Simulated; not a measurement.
# Zn8, a composed functional: a self-consistent calculation at fixed positions

Program: an electronic-structure code (development build), plane waves with its own PAW datasets. The cell is strained, with displaced atoms. It was generated, and needn't be a real material.

## Input

Lengths are in Å, energies in eV and positions fractional. Keys for the starting density, mixing and convergence are left out.

```yaml
crystal:
  lattice:
    - [5.327898, 0.00151, -0.019542]
    - [-2.662641, 4.671095, 0.00905]
    - [2.64581, -1.8e-05, 4.927464]
  atoms:
    - { symbol: Zn, position: [0.046416, 0.335886, 0.266309] }
    - { symbol: Zn, position: [0.03098, 0.831857, 0.219279] }
    - { symbol: Zn, position: [0.526803, 0.317417, 0.183183] }
    - { symbol: Zn, position: [0.572361, 0.827241, 0.223052] }
    - { symbol: Zn, position: [0.535414, 0.17478, 0.690721] }
    - { symbol: Zn, position: [0.436069, 0.650115, 0.787147] }
    - { symbol: Zn, position: [0.965264, 0.170097, 0.766232] }
    - { symbol: Zn, position: [0.94737, 0.657807, 0.710621] }
kpoints:
  mp_grid: { grid: [4, 4, 4], shift: [0.0, 0.5, 0.0] }
magnetization:
  spin_polarized: false
scf:
  occupations: { method: fermi_dirac }
  lower_state_search: "off"
hamiltonian:
  pseudopotentials: { kind: paw }
  xc: { exchange: rpw86, correlation: lyp }
basis:
  ecutwfc: 420
```

## Result

- Free energy: -26788.2770 eV per cell, -3348.5346 eV per atom (its zero depends on the PAW datasets)
- Energy extrapolated to zero smearing: -26788.2536 eV per cell
- Valence electrons: 96
- k-points at the start of the run: 32
- Spin: not polarised

Electrons near each atom are the smooth valence density's integral over a sphere (radii in Å: Zn 1.40). The spheres may overlap, only waves up to 11 Å⁻¹ are summed, and the values aren't ionic charges.

| Atom | Electrons |
|---|---|
| Zn 1 | 11.43 |
| Zn 2 | 11.35 |
| Zn 3 | 11.34 |
| Zn 4 | 11.35 |
| Zn 5 | 11.38 |
| Zn 6 | 11.32 |
| Zn 7 | 11.33 |
| Zn 8 | 11.35 |

Long-wave Fourier components of the smooth valence density, as its integral over the cell times exp(-iG·r), in electrons:

| h k l | d, Å | Re | Im |
|---|---|---|---|
| 0 0 1 | 4.937 | 4.02 | -0.07 |
| 0 1 0 | 4.672 | -1.68 | -1.38 |
| 1 0 0 | 4.202 | 0.79 | 4.87 |
| 1 -1 0 | 4.200 | -0.88 | 2.46 |
| 1 0 1 | 4.181 | -6.84 | -1.37 |
| 1 -1 1 | 4.180 | 4.35 | -2.66 |
| 0 1 -1 | 3.394 | -1.83 | 4.56 |
| 0 1 1 | 3.393 | 0.75 | -0.06 |
| 1 0 -1 | 2.691 | -1.64 | -0.38 |
| 1 -1 -1 | 2.690 | 5.33 | 7.46 |
| 1 0 2 | 2.674 | 0.81 | 3.78 |
| 1 -1 2 | 2.674 | -20.1 | -3.16 |
| 2 -1 1 | 2.664 | 0.40 | 9.71 |
| 1 1 0 | 2.598 | 1.09 | 4.97 |

This state isn't known to be the ground state.
